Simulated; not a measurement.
# Se4Cl4Hg6, PBE: a self-consistent calculation at fixed positions

Program: an electronic-structure code (development build), plane waves with its own PAW datasets. The cell is strained, with displaced atoms. It was generated, and needn't be a real material.

## Input

Lengths are in Å, energies in eV and positions fractional. Keys for the starting density, mixing and convergence are left out.

```yaml
crystal:
  lattice:
    - [-4.371364, 4.463824, 4.447897]
    - [4.366284, -4.425948, 4.404941]
    - [4.375976, 4.43056, -4.410021]
  atoms:
    - { symbol: Se, position: [0.534595, 0.533809, 0.537272] }
    - { symbol: Se, position: [0.495215, 0.998777, 0.954051] }
    - { symbol: Se, position: [0.962606, 0.496718, 0.014085] }
    - { symbol: Se, position: [0.969107, 0.927242, 0.479696] }
    - { symbol: Cl, position: [0.026897, 0.018896, 0.009902] }
    - { symbol: Cl, position: [0.494169, 0.998967, 0.459612] }
    - { symbol: Cl, position: [0.447792, 0.482313, 0.986888] }
    - { symbol: Cl, position: [0.997492, 0.470672, 0.504331] }
    - { symbol: Hg, position: [0.232838, 0.525803, 0.298878] }
    - { symbol: Hg, position: [0.743682, 0.955541, 0.192923] }
    - { symbol: Hg, position: [0.296697, 0.254627, 0.536642] }
    - { symbol: Hg, position: [0.206351, 0.741952, 0.94057] }
    - { symbol: Hg, position: [0.576524, 0.325389, 0.271194] }
    - { symbol: Hg, position: [0.951594, 0.189703, 0.747309] }
kpoints:
  mp_grid: { grid: [3, 3, 3], shift: [0.0, 0.5, 0.5] }
magnetization:
  spin_polarized: false
scf:
  occupations: { method: fermi_dirac }
  lower_state_search: "off"
hamiltonian:
  pseudopotentials: { kind: paw }
  xc: pbe
basis:
  ecutwfc: 420
```

## Result

- Free energy: -109078.6771 eV per cell, -7791.3341 eV per atom (its zero depends on the PAW datasets)
- Energy extrapolated to zero smearing: -109078.6771 eV per cell
- Valence electrons: 212
- k-points at the start of the run: 14
- Spin: not polarised

Electrons near each atom are the smooth valence density's integral over a sphere (radii in Å: Se 1.40, Cl 1.28, Hg 1.40). The spheres may overlap, only waves up to 11 Å⁻¹ are summed, and the values aren't ionic charges.

| Atom | Electrons |
|---|---|
| Se 1 | 15.48 |
| Se 2 | 15.28 |
| Se 3 | 15.23 |
| Se 4 | 15.15 |
| Cl 5 | 6.20 |
| Cl 6 | 6.19 |
| Cl 7 | 6.19 |
| Cl 8 | 6.22 |
| Hg 9 | 18.75 |
| Hg 10 | 18.70 |
| Hg 11 | 18.66 |
| Hg 12 | 18.68 |
| Hg 13 | 18.73 |
| Hg 14 | 18.68 |

Long-wave Fourier components of the smooth valence density, as its integral over the cell times exp(-iG·r), in electrons:

| h k l | d, Å | Re | Im |
|---|---|---|---|
| 1 0 0 | 6.301 | 1.93 | -14.7 |
| 0 1 -1 | 6.248 | 6.37 | 14.3 |
| 0 0 1 | 6.238 | -2.45 | -19.6 |
| 1 -1 0 | 6.231 | 0.29 | 20.2 |
| 1 0 -1 | 6.224 | -2.40 | -16.9 |
| 0 1 0 | 6.217 | -4.32 | -17.6 |
| 1 -1 1 | 4.447 | -58.1 | 3.62 |
| 1 1 -1 | 4.426 | -52.1 | -8.21 |
| 1 -1 -1 | 4.371 | -55.7 | 4.13 |
| 1 0 1 | 3.628 | 18.5 | 22.0 |
| 2 -1 0 | 3.627 | -9.55 | 30.0 |
| 2 0 -1 | 3.620 | 18.6 | -31.0 |
| 1 1 0 | 3.619 | 13.2 | 32.4 |
| 0 1 -2 | 3.609 | 11.1 | 25.2 |

This state isn't known to be the ground state.
